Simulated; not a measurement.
# RbCoO3, B3LYP5: a self-consistent calculation at fixed positions

Program: an electronic-structure code (development build), plane waves with its own PAW datasets. The cell is a known structure type with other elements put in, at an estimated volume. It was generated, and needn't be a real material.

## Input

Lengths are in Å, energies in eV and positions fractional. Keys for the starting density, mixing and convergence are left out.

```yaml
crystal:
  lattice:
    - [3.95509761, 0.0, 0.0]
    - [0.0, 3.95509761, 0.0]
    - [0.0, 0.0, 4.2574564]
  atoms:
    - { symbol: Rb, position: [0.0, 0.0, 0.0] }
    - { symbol: Co, position: [0.5, 0.5, 0.5251], spin: 3.0 }
    - { symbol: O, position: [0.5, 0.5, 0.9509] }
    - { symbol: O, position: [0.5, 0.0, 0.4742] }
    - { symbol: O, position: [0.0, 0.5, 0.4742] }
kpoints:
  mp_grid: { grid: [5, 5, 4], shift: [0, 0, 0] }
magnetization:
  spin_polarized: true
scf:
  occupations: { method: fermi_dirac }
hamiltonian:
  pseudopotentials: { kind: paw }
  xc: b3lyp5
basis:
  ecutwfc: 420
```

## Result

- Free energy: -10105.5824 eV per cell, -2021.1165 eV per atom (its zero depends on the PAW datasets)
- Energy extrapolated to zero smearing: -10105.5800 eV per cell
- Valence electrons: 44
- k-points at the start of the run: 18
- Spin: collinear
- Total spin moment of the cell: about 6.0 μB

Electrons near each atom are the smooth valence density's integral over a sphere (radii in Å: Rb 1.40, Co 1.39, O 0.95). The spheres may overlap, only waves up to 11 Å⁻¹ are summed, and the values aren't ionic charges. The spin moments are the program's own, from other spheres that don't overlap.

| Atom | Electrons | Spin moment, μB |
|---|---|---|
| Rb 1 | 7.54 | 0.02 |
| Co 2 | 17.01 | 2.94 |
| O 3 | 5.56 | 0.76 |
| O 4 | 5.52 | 0.88 |
| O 5 | 5.52 | 0.88 |

Long-wave Fourier components of the smooth valence density, as its integral over the cell times exp(-iG·r), in electrons:

| h k l | d, Å | Re | Im |
|---|---|---|---|
| 0 0 1 | 4.258 | -13.2 | 2.18 |
| 0 1 0 | 3.955 | -13.4 | 0.00 |
| 1 0 0 | 3.955 | -13.4 | 0.00 |
| 0 1 1 | 2.898 | 11.8 | -3.27 |
| 0 1 -1 | 2.898 | 11.8 | 3.27 |
| 1 0 1 | 2.898 | 11.8 | -3.27 |
| 1 0 -1 | 2.898 | 11.8 | 3.27 |
| 1 1 0 | 2.797 | 11.4 | 0.00 |
| 1 -1 0 | 2.797 | 11.4 | 0.00 |
| 1 1 1 | 2.337 | 2.84 | 4.00 |
| 1 1 -1 | 2.337 | 2.84 | -4.00 |
| 1 -1 1 | 2.337 | 2.75 | 3.99 |
| 1 -1 -1 | 2.337 | 2.75 | -3.99 |
| 0 0 2 | 2.129 | 20.2 | 0.74 |

This state isn't known to be the ground state. A hybrid can settle in a wrong state on a partly filled d or f shell, so these values are doubtful.
